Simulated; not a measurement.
# Pb3La, PBE with spin-orbit coupling: a self-consistent calculation at fixed positions

Program: an electronic-structure code (development build), plane waves with its own PAW datasets. The cell is strained, with displaced atoms. It was generated, and needn't be a real material.

## Input

Lengths are in Å, energies in eV and positions fractional. Keys for the starting density, mixing and convergence are left out.

```yaml
crystal:
  lattice:
    - [5.044778, -0.043296, -0.026279]
    - [-0.043296, 4.974947, -0.01265]
    - [-0.026279, -0.01265, 4.975739]
  atoms:
    - { symbol: Pb, position: [0.016938, 0.458254, 0.549884] }
    - { symbol: Pb, position: [0.516661, 0.002235, 0.497809] }
    - { symbol: Pb, position: [0.543013, 0.513741, 0.994156] }
    - { symbol: La, position: [0.012849, 0.042333, 0.004591] }
kpoints:
  mp_grid: { grid: [4, 4, 4], shift: [0.5, 0.5, 0.0] }
magnetization:
  noncollinear: true
  spin_orbit: true
scf:
  occupations: { method: fermi_dirac, width: 0.047 }
hamiltonian:
  pseudopotentials: { kind: paw_fr }
  xc: pbe
basis:
  ecutwfc: 420
```

## Result

- Free energy: -42092.2874 eV per cell, -10523.0719 eV per atom (its zero depends on the PAW datasets)
- Energy extrapolated to zero smearing: -42092.2786 eV per cell
- Valence electrons: 53
- k-points at the start of the run: 32
- Spin: spinor wavefunctions, with every site's spin moment under 0.01 μB

Electrons near each atom are the smooth valence density's integral over a sphere (radii in Å: Pb 1.40, La 1.40). The spheres may overlap, only waves up to 11 Å⁻¹ are summed, and the values aren't ionic charges.

| Atom | Electrons |
|---|---|
| Pb 1 | 12.11 |
| Pb 2 | 12.06 |
| Pb 3 | 12.07 |
| La 4 | 8.20 |

Long-wave Fourier components of the smooth valence density, as its integral over the cell times exp(-iG·r), in electrons:

| h k l | d, Å | Re | Im |
|---|---|---|---|
| 1 0 0 | 5.044 | -3.25 | 2.31 |
| 0 0 1 | 4.976 | -3.11 | 3.39 |
| 0 1 0 | 4.974 | -3.49 | -3.96 |
| 1 -1 0 | 3.573 | -3.34 | 3.36 |
| 1 0 -1 | 3.561 | -3.20 | -0.45 |
| 0 1 -1 | 3.527 | -5.22 | 4.83 |
| 1 0 1 | 3.524 | -2.80 | 4.26 |
| 1 1 0 | 3.511 | -4.42 | -5.06 |
| 0 1 1 | 3.509 | -3.92 | -1.48 |
| 1 -1 -1 | 2.907 | 25.1 | -1.93 |
| 1 -1 1 | 2.897 | 23.5 | -5.55 |
| 1 1 -1 | 2.884 | 23.6 | -1.61 |
| 1 1 1 | 2.854 | 24.1 | -5.41 |
| 2 0 0 | 2.522 | 19.9 | -6.12 |

This state isn't known to be the ground state.
